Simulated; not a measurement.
# Ga, r2SCAN: a self-consistent calculation at fixed positions

Program: an electronic-structure code (development build), plane waves with its own PAW datasets. The system is an isolated atom, molecule or cluster in a periodic box.

## Input

Lengths are in Å, energies in eV and positions fractional. Keys for the starting density, mixing and convergence are left out.

```yaml
crystal:
  lattice:
    - [11.683524, 0.0, 0.0]
    - [0.0, 10.196109, 0.0]
    - [0.0, 0.0, 8.436461]
  atoms:
    - { symbol: Ga, position: [0.24976, 0.838275, 0.265253] }
kpoints:
  mp_grid: { grid: [1, 1, 1], shift: [0.0, 0.0, 0.0] }
magnetization:
  spin_polarized: false
scf:
  occupations: { method: methfessel_paxton, width: 0.0751 }
  lower_state_search: "off"
hamiltonian:
  pseudopotentials: { kind: paw }
  xc: r2scan
basis:
  ecutwfc: 500
```

## Result

- Free energy: -3786.9269 eV per cell, -3786.9269 eV per atom (its zero depends on the PAW datasets)
- Energy extrapolated to zero smearing: -3786.9193 eV per cell
- Valence electrons: 13
- k-points at the start of the run: 1
- Spin: not polarised

Electrons near each atom are the smooth valence density's integral over a sphere (radii in Å: Ga 1.40). The spheres may overlap, only waves up to 11 Å⁻¹ are summed, and the values aren't ionic charges.

| Atom | Electrons |
|---|---|
| Ga 1 | 11.48 |

Long-wave Fourier components of the smooth valence density, as its integral over the cell times exp(-iG·r), in electrons:

| h k l | d, Å | Re | Im |
|---|---|---|---|
| 1 0 0 | 11.684 | 0.02 | -12.5 |
| 0 1 0 | 10.196 | 6.51 | 10.5 |
| 0 0 1 | 8.437 | -1.18 | -12.2 |
| 1 1 0 | 7.682 | 10.2 | -6.29 |
| 1 -1 0 | 7.682 | -10.2 | -6.32 |
| 1 0 1 | 6.840 | -11.8 | 1.12 |
| 1 0 -1 | 6.840 | 11.8 | 1.16 |
| 0 1 1 | 6.500 | 9.36 | -7.12 |
| 0 1 -1 | 6.500 | -10.5 | 5.21 |
| 2 0 0 | 5.842 | -11.4 | -0.03 |
| 1 1 1 | 5.680 | -6.90 | -9.10 |
| 1 1 -1 | 5.680 | 5.04 | 10.2 |
| 1 -1 1 | 5.680 | -5.07 | 10.2 |
| 1 -1 -1 | 5.680 | 6.93 | -9.08 |

This state isn't known to be the ground state.
